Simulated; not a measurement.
# K4Ag2As2, a composed functional: a self-consistent calculation at fixed positions

Program: an electronic-structure code (development build), plane waves with its own PAW datasets. The cell is a known structure type with other elements put in, at an estimated volume. It was generated, and needn't be a real material.

## Input

Lengths are in Å, energies in eV and positions fractional. Keys for the starting density, mixing and convergence are left out.

```yaml
crystal:
  lattice:
    - [4.859785, 4.069172, 0.0]
    - [4.859785, -4.069172, 0.0]
    - [0.0, 0.0, -6.18116]
  atoms:
    - { symbol: K, position: [0.683, 0.963, 0.722] }
    - { symbol: K, position: [0.317, 0.037, 0.222] }
    - { symbol: K, position: [0.963, 0.683, 0.278] }
    - { symbol: K, position: [0.037, 0.317, 0.778] }
    - { symbol: Ag, position: [0.5052, 0.5052, 0.0] }
    - { symbol: Ag, position: [0.4948, 0.4948, 0.5] }
    - { symbol: As, position: [0.2158, 0.7842, 0.75] }
    - { symbol: As, position: [0.7842, 0.2158, 0.25] }
kpoints:
  mp_grid: { grid: [2, 2, 2], shift: [0, 0, 0] }
magnetization:
  spin_polarized: false
scf:
  occupations: { method: fermi_dirac }
hamiltonian:
  pseudopotentials: { kind: paw }
  xc: { exchange: pbesol, correlation: pbesol, exx: { coeff: 0.311 } }
basis:
  ecutwfc: 420
```

## Result

The hybrid ran on the mesh above. Its free energy and density were then corrected to a 3×3×3 mesh, by adding the change that a PBEsol run showed between the two meshes.

- Free energy: -30862.0472 eV per cell, -3857.7559 eV per atom (its zero depends on the PAW datasets)
- Valence electrons: 104
- k-points at the start of the run: 6
- Spin: not polarised

Electrons near each atom are the smooth valence density's integral over a sphere (radii in Å: K 1.40, Ag 1.40, As 1.40). The spheres may overlap, only waves up to 11 Å⁻¹ are summed, and the values aren't ionic charges.

| Atom | Electrons |
|---|---|
| K 1 | 7.84 |
| K 2 | 7.84 |
| K 3 | 7.84 |
| K 4 | 7.84 |
| Ag 5 | 17.97 |
| Ag 6 | 17.97 |
| As 7 | 13.92 |
| As 8 | 13.92 |

Long-wave Fourier components of the smooth valence density, as the integral over the cell of the density times exp(-iG·r), in electrons:

| h k l | d, Å | Re | Im |
|---|---|---|---|
| 0 1 0 | 6.240 | -19.9 | 0.00 |
| 1 0 0 | 6.240 | -19.9 | 0.00 |
| 1 1 0 | 4.860 | 41.2 | 0.00 |
| 0 1 1 | 4.391 | -15.5 | -1.59 |
| 0 1 -1 | 4.391 | 15.5 | -1.59 |
| 1 0 1 | 4.391 | 15.5 | -1.59 |
| 1 0 -1 | 4.391 | -15.5 | -1.59 |
| 1 -1 0 | 4.069 | 3.37 | 0.00 |
| 1 1 1 | 3.820 | 0.00 | -5.27 |
| 1 1 -1 | 3.820 | 0.00 | -5.27 |
| 1 -1 1 | 3.399 | -12.5 | 0.00 |
| 1 -1 -1 | 3.399 | 12.5 | 0.00 |
| 0 2 0 | 3.120 | 9.70 | 0.00 |
| 2 0 0 | 3.120 | 9.70 | 0.00 |

This state isn't known to be the ground state.
